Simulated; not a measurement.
# Gd2Fe2O4, r2SCAN: a self-consistent calculation at fixed positions

Program: an electronic-structure code (development build), plane waves with its own PAW datasets. The cell is a known structure type with other elements put in, at an estimated volume. It was generated, and needn't be a real material.

## Input

Lengths are in Å, energies in eV and positions fractional. Keys for the starting density, mixing and convergence are left out.

```yaml
crystal:
  lattice:
    - [1.6145842, 2.79654136, 0.0]
    - [-1.6145842, 2.79654136, 0.0]
    - [0.0, 0.0, 11.56243358]
  atoms:
    - { symbol: Gd, position: [0.0, 0.0, 0.0] }
    - { symbol: Gd, position: [0.0, 0.0, 0.5] }
    - { symbol: Fe, position: [0.3333, 0.3334, 0.75] }
    - { symbol: Fe, position: [0.6666, 0.6667, 0.25] }
    - { symbol: O, position: [0.3333, 0.3334, 0.1285] }
    - { symbol: O, position: [0.6666, 0.6667, 0.6285] }
    - { symbol: O, position: [0.3333, 0.3334, 0.3715] }
    - { symbol: O, position: [0.6667, 0.6667, 0.8715] }
kpoints:
  mp_grid: { grid: [6, 6, 2], shift: [0.0, 0.0, 0.5] }
magnetization:
  spin_polarized: false
scf:
  occupations: { method: fermi_dirac }
  lower_state_search: standard
hamiltonian:
  pseudopotentials: { kind: paw }
  xc: r2scan
basis:
  ecutwfc: 500
```

## Result

- Free energy: -29922.5334 eV per cell, -3740.3167 eV per atom (its zero depends on the PAW datasets)
- Energy extrapolated to zero smearing: -29922.3737 eV per cell
- Valence electrons: 92
- k-points at the start of the run: 36
- Spin: not polarised

Electrons near each atom are the smooth valence density's integral over a sphere (radii in Å: Gd 1.40, Fe 1.40, O 0.95). The spheres may overlap, only waves up to 11 Å⁻¹ are summed, and the values aren't ionic charges.

| Atom | Electrons |
|---|---|
| Gd 1 | 16.06 |
| Gd 2 | 16.06 |
| Fe 3 | 15.08 |
| Fe 4 | 15.08 |
| O 5 | 5.65 |
| O 6 | 5.65 |
| O 7 | 5.65 |
| O 8 | 5.65 |

Long-wave Fourier components of the smooth valence density, as its integral over the cell times exp(-iG·r), in electrons:

| h k l | d, Å | Re | Im |
|---|---|---|---|
| 0 0 2 | 5.781 | 0.48 | 0.00 |
| 0 0 4 | 2.891 | 25.4 | 0.00 |
| 0 1 0 | 2.796 | 0.39 | 0.01 |
| 1 0 0 | 2.796 | 0.40 | 0.00 |
| 1 1 0 | 2.796 | 0.40 | 0.00 |
| 0 1 1 | 2.718 | 8.10 | 0.00 |
| 0 1 -1 | 2.718 | -8.10 | 0.00 |
| 1 0 1 | 2.718 | 8.10 | 0.00 |
| 1 0 -1 | 2.718 | -8.10 | 0.00 |
| 1 1 1 | 2.718 | -8.10 | 0.00 |
| 1 1 -1 | 2.718 | 8.10 | 0.00 |
| 0 1 2 | 2.518 | 28.5 | 0.00 |
| 0 1 -2 | 2.518 | 28.5 | 0.00 |
| 1 0 2 | 2.518 | 28.5 | 0.01 |

This state isn't known to be the ground state.
